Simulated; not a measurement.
# MgCl2O2H4, a composed functional: a self-consistent calculation at fixed positions

Program: an electronic-structure code (development build), plane waves with its own PAW datasets. The cell matches entry 2102790 of the Crystallography Open Database, at 0.970 times its volume per atom.

## Input

Lengths are in Å, energies in eV and positions fractional. Keys for the starting density, mixing and convergence are left out.

```yaml
crystal:
  lattice:
    - [3.676496, 4.243569, 0.0]
    - [3.676496, -4.243569, 0.0]
    - [0.539148, 0.0, -3.573387]
  atoms:
    - { symbol: Mg, position: [0.0, 0.0, 0.0] }
    - { symbol: Cl, position: [0.23723, 0.23723, 0.4412] }
    - { symbol: Cl, position: [0.76277, 0.76277, 0.5588] }
    - { symbol: O, position: [0.2342, 0.7658, 0.0] }
    - { symbol: O, position: [0.7658, 0.2342, 0.0] }
    - { symbol: H, position: [0.40955, 0.80195, 0.977] }
    - { symbol: H, position: [0.19805, 0.59045, 0.023] }
    - { symbol: H, position: [0.59045, 0.19805, 0.023] }
    - { symbol: H, position: [0.80195, 0.40955, 0.977] }
kpoints:
  mp_grid: { grid: [3, 3, 5], shift: [0.5, 0.5, 0.0] }
magnetization:
  spin_polarized: false
scf:
  occupations: { method: fermi_dirac }
  lower_state_search: "off"
hamiltonian:
  pseudopotentials: { kind: paw }
  xc:
    exchange: { pbe: { weight: 1.0, kappa: 0.547, mu: 0.2634 } }
    correlation: lyp
basis:
  ecutwfc: 420
```

## Result

- Free energy: -5308.0449 eV per cell, -589.7828 eV per atom (its zero depends on the PAW datasets)
- Energy extrapolated to zero smearing: -5308.0449 eV per cell
- Valence electrons: 40
- k-points at the start of the run: 16
- Spin: not polarised

Electrons near each atom are the smooth valence density's integral over a sphere (radii in Å: Mg 1.40, Cl 1.28, O 0.95, H 0.66). The spheres may overlap, only waves up to 11 Å⁻¹ are summed, and the values aren't ionic charges.

| Atom | Electrons |
|---|---|
| Mg 1 | 9.41 |
| Cl 2 | 6.26 |
| Cl 3 | 6.26 |
| O 4 | 6.03 |
| O 5 | 6.03 |
| H 6 | 1.03 |
| H 7 | 1.03 |
| H 8 | 1.03 |
| H 9 | 1.03 |

Long-wave Fourier components of the smooth valence density, as its integral over the cell times exp(-iG·r), in electrons:

| h k l | d, Å | Re | Im |
|---|---|---|---|
| 0 1 0 | 5.522 | 9.89 | 0.00 |
| 1 0 0 | 5.522 | 9.89 | 0.00 |
| 1 -1 0 | 4.244 | 5.71 | 0.00 |
| 1 1 0 | 3.635 | 9.57 | 0.00 |
| 0 0 1 | 3.573 | 11.3 | 0.00 |
| 0 1 1 | 3.168 | 4.22 | 0.00 |
| 1 0 1 | 3.168 | 4.22 | 0.00 |
| 0 1 -1 | 2.856 | 9.27 | 0.00 |
| 1 0 -1 | 2.856 | 9.27 | 0.00 |
| 1 1 1 | 2.763 | 21.5 | 0.00 |
| 0 2 0 | 2.761 | -8.19 | 0.00 |
| 2 0 0 | 2.761 | -8.19 | 0.00 |
| 1 -1 1 | 2.733 | -8.51 | 0.00 |
| 1 -1 -1 | 2.733 | -8.51 | 0.00 |

This state isn't known to be the ground state.
